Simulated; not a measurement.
# Sm2Te6, PBE +U: a self-consistent calculation at fixed positions

Program: an electronic-structure code (development build), plane waves with its own PAW datasets. The cell matches entry 4110943 of the Crystallography Open Database, at 1.010 times its volume per atom.

## Input

Lengths are in Å, energies in eV and positions fractional. Keys for the starting density, mixing and convergence are left out.

```yaml
crystal:
  lattice:
    - [2.17402485, 12.87772284, 0.0]
    - [2.17402485, -12.87772284, 0.0]
    - [0.0, 0.0, -4.36079]
  atoms:
    - { symbol: Sm, position: [0.16959, 0.83041, 0.75], spin: 5.0 }
    - { symbol: Sm, position: [0.83041, 0.16959, 0.25], spin: 5.0 }
    - { symbol: Te, position: [0.29533, 0.70467, 0.75] }
    - { symbol: Te, position: [0.70467, 0.29533, 0.25] }
    - { symbol: Te, position: [0.429, 0.571, 0.25] }
    - { symbol: Te, position: [0.571, 0.429, 0.75] }
    - { symbol: Te, position: [0.07094, 0.92906, 0.25] }
    - { symbol: Te, position: [0.92906, 0.07094, 0.75] }
kpoints:
  mp_grid: { grid: [4, 4, 4], shift: [0.5, 0.5, 0.5] }
magnetization:
  spin_polarized: true
scf:
  occupations: { method: fermi_dirac }
hamiltonian:
  pseudopotentials: { kind: paw }
  xc: pbe
  hubbard:
    projectors: all-electron-ortho-atomic
    sites: [{ species: Sm, l: f, u_eff: 5.2 }]
basis:
  ecutwfc: 420
```

## Result

- Free energy: -58373.9071 eV per cell, -7296.7384 eV per atom (its zero depends on the PAW datasets)
- Energy extrapolated to zero smearing: -58373.7951 eV per cell
- Valence electrons: 128
- k-points at the start of the run: 32 (the crystal's symmetry wasn't imposed)
- Spin: collinear
- Total spin moment of the cell: about 10.8 μB

Electrons near each atom are the smooth valence density's integral over a sphere (radii in Å: Sm 1.40, Te 1.40). The spheres may overlap, only waves up to 11 Å⁻¹ are summed, and the values aren't ionic charges. The spin moments are the program's own, from other spheres that don't overlap.

| Atom | Electrons | Spin moment, μB |
|---|---|---|
| Sm 1 | 13.68 | 5.48 |
| Sm 2 | 13.68 | 5.48 |
| Te 3 | 14.18 | -0.09 |
| Te 4 | 14.18 | -0.09 |
| Te 5 | 14.03 | -0.03 |
| Te 6 | 14.03 | -0.03 |
| Te 7 | 14.03 | -0.02 |
| Te 8 | 14.03 | -0.02 |

Long-wave Fourier components of the smooth valence density, as its integral over the cell times exp(-iG·r), in electrons:

| h k l | d, Å | Re | Im |
|---|---|---|---|
| 1 -1 0 | 12.878 | -3.56 | 0.00 |
| 2 -2 0 | 6.439 | -11.8 | 0.00 |
| 3 -3 0 | 4.293 | -16.5 | 0.00 |
| 0 1 0 | 4.287 | 4.21 | 0.00 |
| 1 0 0 | 4.287 | 4.21 | 0.00 |
| 1 -1 1 | 4.130 | 6.05 | 0.00 |
| 1 -1 -1 | 4.130 | -6.05 | 0.00 |
| 2 -1 0 | 3.879 | -4.07 | 0.00 |
| 1 -2 0 | 3.879 | -4.07 | 0.00 |
| 2 -2 1 | 3.611 | 1.51 | 0.00 |
| 2 -2 -1 | 3.611 | -1.51 | 0.00 |
| 3 -2 0 | 3.323 | -9.31 | 0.00 |
| 2 -3 0 | 3.323 | -9.31 | 0.00 |
| 4 -4 0 | 3.219 | -60.2 | 0.00 |

This state isn't known to be the ground state. An open f shell has many self-consistent states, and a run often ends in a higher one.
